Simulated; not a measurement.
# Sc6RhTe2, PBE: a self-consistent calculation at fixed positions

Program: an electronic-structure code (development build), plane waves with its own PAW datasets. The cell is a slab in vacuum. It was generated, and needn't be a real material.

## Input

Lengths are in Å, energies in eV and positions fractional. Keys for the starting density, mixing and convergence are left out.

```yaml
crystal:
  lattice:
    - [7.790144, 0.0, 0.0]
    - [4.015731, 6.682474, 0.0]
    - [0.0, 0.0, 19.36890064]
  atoms:
    - { symbol: Sc, position: [0.294383, 0.734275, 0.56115217] }
    - { symbol: Sc, position: [0.71009, 0.000428, 0.54808775] }
    - { symbol: Sc, position: [0.003831, 0.228156, 0.55881088] }
    - { symbol: Sc, position: [0.597104, 0.380022, 0.44297497] }
    - { symbol: Sc, position: [0.34962, 0.026786, 0.45580364] }
    - { symbol: Sc, position: [0.025903, 0.566545, 0.43884783] }
    - { symbol: Rh, position: [0.003887, 0.003644, 0.4456618] }
    - { symbol: Te, position: [0.360841, 0.292359, 0.5422983] }
    - { symbol: Te, position: [0.660916, 0.675303, 0.54910016] }
kpoints:
  mp_grid: { grid: [3, 3, 1], shift: [0.0, 0.0, 0.0] }
magnetization:
  spin_polarized: false
scf:
  occupations: { method: cold, width: 0.1403 }
  lower_state_search: "off"
hamiltonian:
  pseudopotentials: { kind: paw }
  xc: pbe
efield:
  axis: 3
  dipole_correction: true
basis:
  ecutwfc: 420
```

## Result

- Free energy: -33174.5224 eV per cell, -3686.0580 eV per atom (its zero depends on the PAW datasets)
- Energy extrapolated to zero smearing: -33174.5218 eV per cell
- Valence electrons: 115
- k-points at the start of the run: 5
- Spin: not polarised

Electrons near each atom are the smooth valence density's integral over a sphere (radii in Å: Sc 1.40, Rh 1.40, Te 1.40). The spheres may overlap, only waves up to 11 Å⁻¹ are summed, and the values aren't ionic charges.

| Atom | Electrons |
|---|---|
| Sc 1 | 9.43 |
| Sc 2 | 9.62 |
| Sc 3 | 9.39 |
| Sc 4 | 9.29 |
| Sc 5 | 9.49 |
| Sc 6 | 9.23 |
| Rh 7 | 15.95 |
| Te 8 | 14.34 |
| Te 9 | 14.26 |

Long-wave Fourier components of the smooth valence density, as its integral over the cell times exp(-iG·r), in electrons:

| h k l | d, Å | Re | Im |
|---|---|---|---|
| 0 0 1 | 19.369 | -107 | 3.63 |
| 0 0 2 | 9.684 | 85.2 | -6.68 |
| 1 1 0 | 6.783 | 3.00 | -3.27 |
| 0 1 0 | 6.683 | 9.36 | -5.73 |
| 1 0 0 | 6.677 | -0.47 | -3.30 |
| 0 0 3 | 6.456 | -55.3 | 8.77 |
| 1 1 1 | 6.402 | -0.04 | -1.90 |
| 1 1 -1 | 6.402 | -4.56 | 7.69 |
| 0 1 1 | 6.317 | -10.8 | 3.52 |
| 0 1 -1 | 6.317 | -7.17 | 7.65 |
| 1 0 1 | 6.313 | 0.00 | -4.23 |
| 1 0 -1 | 6.313 | 1.97 | 10.4 |
| 1 1 2 | 5.556 | -3.32 | 7.08 |
| 1 1 -2 | 5.556 | 4.21 | -10.9 |

This state isn't known to be the ground state.
